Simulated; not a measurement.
# Sr2F2Cl2, r2SCAN: a self-consistent calculation at fixed positions

Program: an electronic-structure code (development build), plane waves with its own PAW datasets. The cell is strained, with displaced atoms. It was generated, and needn't be a real material.

## Input

Lengths are in Å, energies in eV and positions fractional. Keys for the starting density, mixing and convergence are left out.

```yaml
crystal:
  lattice:
    - [4.171909, -0.026078, 0.055631]
    - [-0.026078, 4.251526, 0.046709]
    - [0.093816, 0.078769, 6.929584]
  atoms:
    - { symbol: Sr, position: [0.276273, 0.231559, 0.186017] }
    - { symbol: Sr, position: [0.766919, 0.784335, 0.768009] }
    - { symbol: F, position: [0.775766, 0.240425, 0.979598] }
    - { symbol: F, position: [0.228902, 0.762731, 0.000485] }
    - { symbol: Cl, position: [0.262702, 0.3174, 0.613121] }
    - { symbol: Cl, position: [0.760878, 0.666433, 0.386474] }
kpoints:
  mp_grid: { grid: [4, 4, 3], shift: [0.0, 0.0, 0.0] }
magnetization:
  spin_polarized: false
scf:
  occupations: { method: tetrahedron }
  lower_state_search: "off"
hamiltonian:
  pseudopotentials: { kind: paw }
  xc: r2scan
basis:
  ecutwfc: 500
```

## Result

- Free energy: -10911.7542 eV per cell, -1818.6257 eV per atom (its zero depends on the PAW datasets)
- Valence electrons: 48
- k-points at the start of the run: 26
- Spin: not polarised

Electrons near each atom are the smooth valence density's integral over a sphere (radii in Å: Sr 1.40, F 0.96, Cl 1.28). The spheres may overlap, only waves up to 11 Å⁻¹ are summed, and the values aren't ionic charges.

| Atom | Electrons |
|---|---|
| Sr 1 | 7.98 |
| Sr 2 | 8.00 |
| F 3 | 6.74 |
| F 4 | 6.74 |
| Cl 5 | 6.28 |
| Cl 6 | 6.30 |

Long-wave Fourier components of the smooth valence density, as the integral over the cell of the density times exp(-iG·r), in electrons:

| h k l | d, Å | Re | Im |
|---|---|---|---|
| 0 0 1 | 6.926 | 8.21 | 1.45 |
| 0 1 0 | 4.250 | -1.65 | -0.34 |
| 1 0 0 | 4.170 | 1.45 | 0.04 |
| 0 1 1 | 3.660 | -0.26 | -0.45 |
| 1 0 1 | 3.616 | -4.09 | -0.48 |
| 0 1 -1 | 3.587 | 8.83 | -2.27 |
| 1 0 -1 | 3.531 | 7.03 | -2.69 |
| 0 0 2 | 3.463 | 3.97 | -1.19 |
| 1 -1 0 | 2.996 | 4.55 | -1.53 |
| 1 1 0 | 2.958 | -4.13 | 1.56 |
| 1 1 1 | 2.755 | 9.73 | 0.49 |
| 1 -1 1 | 2.753 | -16.0 | 0.17 |
| 1 -1 -1 | 2.746 | -8.94 | 0.14 |
| 0 1 2 | 2.715 | -8.62 | -1.26 |

This state isn't known to be the ground state.
